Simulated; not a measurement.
# CdTlSc2, PBE: a self-consistent calculation at fixed positions

Program: an electronic-structure code (development build), plane waves with its own PAW datasets. The cell is a known structure type with other elements put in, at an estimated volume. It was generated, and needn't be a real material.

## Input

Lengths are in Å, energies in eV and positions fractional. Keys for the starting density, mixing and convergence are left out.

```yaml
crystal:
  lattice:
    - [1.826295, 3.163233, 0.0]
    - [-1.826295, 3.163233, 0.0]
    - [0.0, 0.0, 6.824179]
  atoms:
    - { symbol: Cd, position: [0.0, 0.0, 0.0] }
    - { symbol: Tl, position: [0.0, 0.0, 0.5] }
    - { symbol: Sc, position: [0.3333, 0.3334, 0.245] }
    - { symbol: Sc, position: [0.6667, 0.6666, 0.755] }
kpoints:
  mp_grid: { grid: [6, 6, 3], shift: [0.0, 0.0, 0.5] }
magnetization:
  spin_polarized: false
scf:
  occupations: { method: fermi_dirac }
  lower_state_search: "off"
hamiltonian:
  pseudopotentials: { kind: paw }
  xc: pbe
basis:
  ecutwfc: 420
```

## Result

- Free energy: -23968.6782 eV per cell, -5992.1695 eV per atom (its zero depends on the PAW datasets)
- Energy extrapolated to zero smearing: -23968.6197 eV per cell
- Valence electrons: 55
- k-points at the start of the run: 34
- Spin: not polarised

Electrons near each atom are the smooth valence density's integral over a sphere (radii in Å: Cd 1.40, Tl 1.40, Sc 1.40). The spheres may overlap, only waves up to 11 Å⁻¹ are summed, and the values aren't ionic charges.

| Atom | Electrons |
|---|---|
| Cd 1 | 19.14 |
| Tl 2 | 11.71 |
| Sc 3 | 9.77 |
| Sc 4 | 9.77 |

Long-wave Fourier components of the smooth valence density, as its integral over the cell times exp(-iG·r), in electrons:

| h k l | d, Å | Re | Im |
|---|---|---|---|
| 0 0 1 | 6.824 | 7.61 | 0.00 |
| 0 0 2 | 3.412 | 8.42 | 0.00 |
| 0 1 0 | 3.163 | 14.6 | 0.00 |
| 1 0 0 | 3.163 | 14.6 | 0.00 |
| 1 1 0 | 3.163 | 14.6 | 0.00 |
| 0 1 1 | 2.870 | -4.23 | 0.00 |
| 0 1 -1 | 2.870 | 16.8 | 0.00 |
| 1 0 1 | 2.870 | -4.23 | 0.00 |
| 1 0 -1 | 2.870 | 16.8 | 0.00 |
| 1 1 1 | 2.870 | 16.8 | 0.00 |
| 1 1 -1 | 2.870 | -4.23 | 0.00 |
| 0 1 2 | 2.320 | 20.0 | 0.00 |
| 0 1 -2 | 2.320 | 21.1 | 0.00 |
| 1 0 2 | 2.320 | 20.0 | 0.00 |

This state isn't known to be the ground state.
